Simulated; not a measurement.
# B6Ni3Er2, a composed functional: a self-consistent calculation at fixed positions

Program: an electronic-structure code (development build), plane waves with its own PAW datasets. The cell matches entry 1511600 of the Crystallography Open Database, at 1.046 times its volume per atom.

## Input

Lengths are in Å, energies in eV and positions fractional. Keys for the starting density, mixing and convergence are left out.

```yaml
crystal:
  lattice:
    - [3.908603, 4.381127, 0.0]
    - [3.908603, -4.381127, 0.0]
    - [0.0, 0.0, -3.514241]
  atoms:
    - { symbol: B, position: [0.326, 0.326, 0.5] }
    - { symbol: B, position: [0.674, 0.674, 0.5] }
    - { symbol: Ni, position: [0.0, 0.0, 0.5] }
    - { symbol: B, position: [0.391, 0.077, 0.5] }
    - { symbol: B, position: [0.609, 0.923, 0.5] }
    - { symbol: B, position: [0.077, 0.391, 0.5] }
    - { symbol: B, position: [0.923, 0.609, 0.5] }
    - { symbol: Ni, position: [0.2246, 0.2246, 0.0] }
    - { symbol: Ni, position: [0.7754, 0.7754, 0.0] }
    - { symbol: Er, position: [0.2728, 0.7272, 0.0] }
    - { symbol: Er, position: [0.7272, 0.2728, 0.0] }
kpoints:
  mp_grid: { grid: [3, 3, 5], shift: [0.5, 0.5, 0.5] }
magnetization:
  spin_polarized: false
scf:
  occupations: { method: fermi_dirac, width: 0.0421 }
  lower_state_search: "off"
hamiltonian:
  pseudopotentials: { kind: paw }
  xc:
    exchange: { pbe: { weight: 1.0, kappa: 0.915, mu: 0.2296 } }
    correlation: pbe
basis:
  ecutwfc: 420
```

## Result

- Free energy: -42681.3141 eV per cell, -3880.1195 eV per atom (its zero depends on the PAW datasets)
- Energy extrapolated to zero smearing: -42681.1478 eV per cell
- Valence electrons: 116
- k-points at the start of the run: 12
- Spin: not polarised

Electrons near each atom are the smooth valence density's integral over a sphere (radii in Å: B 1.15, Ni 1.38, Er 1.40). The spheres may overlap, only waves up to 11 Å⁻¹ are summed, and the values aren't ionic charges.

| Atom | Electrons |
|---|---|
| B 1 | 3.67 |
| B 2 | 3.67 |
| Ni 3 | 17.87 |
| B 4 | 3.37 |
| B 5 | 3.37 |
| B 6 | 3.37 |
| B 7 | 3.37 |
| Ni 8 | 18.37 |
| Ni 9 | 18.37 |
| Er 10 | 20.05 |
| Er 11 | 20.05 |

Long-wave Fourier components of the smooth valence density, as its integral over the cell times exp(-iG·r), in electrons:

| h k l | d, Å | Re | Im |
|---|---|---|---|
| 0 1 0 | 5.833 | 14.6 | 0.00 |
| 1 0 0 | 5.833 | 14.6 | 0.00 |
| 1 -1 0 | 4.381 | 13.9 | 0.00 |
| 1 1 0 | 3.909 | 10.2 | 0.00 |
| 0 0 1 | 3.514 | 36.1 | 0.00 |
| 0 1 1 | 3.010 | -12.4 | 0.00 |
| 0 1 -1 | 3.010 | -12.4 | 0.00 |
| 1 0 1 | 3.010 | -12.4 | 0.00 |
| 1 0 -1 | 3.010 | -12.4 | 0.00 |
| 0 2 0 | 2.917 | -38.9 | 0.00 |
| 2 0 0 | 2.917 | -38.9 | 0.00 |
| 1 -1 1 | 2.741 | -13.7 | 0.00 |
| 1 -1 -1 | 2.741 | -13.7 | 0.00 |
| 1 -2 0 | 2.736 | 26.9 | 0.00 |

This state isn't known to be the ground state.
